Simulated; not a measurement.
# Si2Co2Dy, PBE: a self-consistent calculation at fixed positions

Program: an electronic-structure code (development build), plane waves with its own PAW datasets. The cell is strained, with displaced atoms. It was generated, and needn't be a real material.

## Input

Lengths are in Å, energies in eV and positions fractional. Keys for the starting density, mixing and convergence are left out.

```yaml
crystal:
  lattice:
    - [-0.02075, 3.903448, 0.001424]
    - [3.857518, -0.02075, -0.024932]
    - [1.949664, 1.939562, -4.834273]
  atoms:
    - { symbol: Si, position: [0.406826, 0.410106, 0.270337] }
    - { symbol: Si, position: [0.662539, 0.596138, 0.711753] }
    - { symbol: Co, position: [0.685072, 0.259749, 0.554773] }
    - { symbol: Co, position: [0.32904, 0.762596, 0.512916] }
    - { symbol: Dy, position: [0.912143, 0.01518, 0.002768] }
kpoints:
  mp_grid: { grid: [5, 5, 4], shift: [0.0, 0.5, 0.0] }
magnetization:
  spin_polarized: false
scf:
  occupations: { method: fermi_dirac }
  lower_state_search: "off"
hamiltonian:
  pseudopotentials: { kind: paw }
  xc: pbe
basis:
  ecutwfc: 420
```

## Result

- Free energy: -22125.7835 eV per cell, -4425.1567 eV per atom (its zero depends on the PAW datasets)
- Energy extrapolated to zero smearing: -22125.3872 eV per cell
- Valence electrons: 62
- k-points at the start of the run: 51
- Spin: not polarised

Electrons near each atom are the smooth valence density's integral over a sphere (radii in Å: Si 1.40, Co 1.39, Dy 1.40). The spheres may overlap, only waves up to 11 Å⁻¹ are summed, and the values aren't ionic charges.

| Atom | Electrons |
|---|---|
| Si 1 | 3.88 |
| Si 2 | 5.28 |
| Co 3 | 17.66 |
| Co 4 | 17.51 |
| Dy 5 | 18.09 |

Long-wave Fourier components of the smooth valence density, as its integral over the cell times exp(-iG·r), in electrons:

| h k l | d, Å | Re | Im |
|---|---|---|---|
| 0 0 1 | 4.822 | -13.8 | 5.98 |
| 1 0 0 | 3.619 | -2.29 | 8.65 |
| 1 0 1 | 3.617 | 18.8 | 5.41 |
| 0 1 1 | 3.597 | 16.2 | -2.63 |
| 0 1 0 | 3.565 | 11.6 | -1.32 |
| 1 -1 0 | 2.758 | -10.7 | 6.22 |
| 1 1 1 | 2.729 | -9.41 | 12.1 |
| 0 1 2 | 2.485 | 6.77 | 1.48 |
| 1 0 -1 | 2.482 | 22.4 | 7.71 |
| 1 0 2 | 2.481 | 6.63 | 7.25 |
| 0 1 -1 | 2.454 | 8.30 | -1.27 |
| 0 0 2 | 2.411 | 29.0 | -9.33 |
| 1 -1 -1 | 2.404 | 25.9 | 11.0 |
| 1 -1 1 | 2.384 | 28.9 | 2.27 |

This state isn't known to be the ground state.
